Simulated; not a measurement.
# Ge2S8Sr2Li4, r2SCAN: a self-consistent calculation at fixed positions

Program: an electronic-structure code (development build), plane waves with its own PAW datasets. The cell is a slab in vacuum. It was generated, and needn't be a real material.

## Input

Lengths are in Å, energies in eV and positions fractional. Keys for the starting density, mixing and convergence are left out.

```yaml
crystal:
  lattice:
    - [5.897887, 0.0, 0.0]
    - [-2.429909, -5.378892, 0.0]
    - [0.0, 0.0, 25.73482313]
  atoms:
    - { symbol: Ge, position: [0.551798, 0.443886, 0.33881197] }
    - { symbol: Ge, position: [0.963821, 0.029132, 0.53352961] }
    - { symbol: S, position: [0.172793, 0.210316, 0.46022075] }
    - { symbol: S, position: [0.610376, 0.773254, 0.66220596] }
    - { symbol: S, position: [0.148266, 0.392758, 0.33029176] }
    - { symbol: S, position: [0.67151, 0.043391, 0.51281177] }
    - { symbol: S, position: [0.551298, 0.076609, 0.34630884] }
    - { symbol: S, position: [0.930892, 0.654797, 0.53262936] }
    - { symbol: S, position: [0.716332, 0.635212, 0.41097235] }
    - { symbol: S, position: [0.171209, 0.210039, 0.59541798] }
    - { symbol: Sr, position: [0.255154, 0.689469, 0.43818873] }
    - { symbol: Sr, position: [0.734113, 0.327137, 0.62791883] }
    - { symbol: Li, position: [0.893795, 0.090546, 0.37351913] }
    - { symbol: Li, position: [0.414458, 0.687917, 0.58002654] }
    - { symbol: Li, position: [0.590419, 0.381031, 0.48490887] }
    - { symbol: Li, position: [0.067485, 0.994876, 0.66970824] }
kpoints:
  mp_grid: { grid: [4, 4, 1], shift: [0.5, 0.0, 0.0] }
magnetization:
  spin_polarized: false
scf:
  occupations: { method: gaussian, width: 0.1467 }
  lower_state_search: "off"
hamiltonian:
  pseudopotentials: { kind: paw }
  xc: r2scan
efield:
  axis: 3
  dipole_correction: true
basis:
  ecutwfc: 500
```

## Result

- Free energy: -23797.8264 eV per cell, -1487.3641 eV per atom (its zero depends on the PAW datasets)
- Energy extrapolated to zero smearing: -23797.8264 eV per cell
- Valence electrons: 108
- k-points at the start of the run: 8
- Spin: not polarised

Electrons near each atom are the smooth valence density's integral over a sphere (radii in Å: Ge 1.40, S 1.32, Sr 1.40, Li 1.40). The spheres may overlap, only waves up to 11 Å⁻¹ are summed, and the values aren't ionic charges.

| Atom | Electrons |
|---|---|
| Ge 1 | 13.10 |
| Ge 2 | 14.33 |
| S 3 | 5.47 |
| S 4 | 5.27 |
| S 5 | 5.27 |
| S 6 | 5.89 |
| S 7 | 5.37 |
| S 8 | 5.52 |
| S 9 | 5.44 |
| S 10 | 5.65 |
| Sr 11 | 8.04 |
| Sr 12 | 7.96 |
| Li 13 | 3.28 |
| Li 14 | 2.63 |
| Li 15 | 3.13 |
| Li 16 | 2.68 |

Long-wave Fourier components of the smooth valence density, as its integral over the cell times exp(-iG·r), in electrons:

| h k l | d, Å | Re | Im |
|---|---|---|---|
| 0 0 1 | 25.735 | -82.8 | -8.58 |
| 0 0 2 | 12.867 | 28.6 | 6.89 |
| 0 0 3 | 8.578 | 11.6 | 4.26 |
| 0 0 4 | 6.434 | -14.5 | -14.2 |
| 0 1 0 | 5.379 | -1.46 | -9.88 |
| 1 0 0 | 5.375 | -0.64 | 10.3 |
| 0 1 1 | 5.265 | -7.23 | 19.0 |
| 0 1 -1 | 5.265 | 1.00 | -7.14 |
| 1 0 1 | 5.261 | -9.90 | 4.26 |
| 1 0 -1 | 5.261 | -0.56 | -18.0 |
| 0 0 5 | 5.147 | -6.68 | 13.8 |
| 0 1 2 | 4.963 | 12.7 | -13.0 |
| 0 1 -2 | 4.963 | 12.1 | 18.0 |
| 1 0 2 | 4.960 | 23.2 | -15.1 |

This state isn't known to be the ground state.
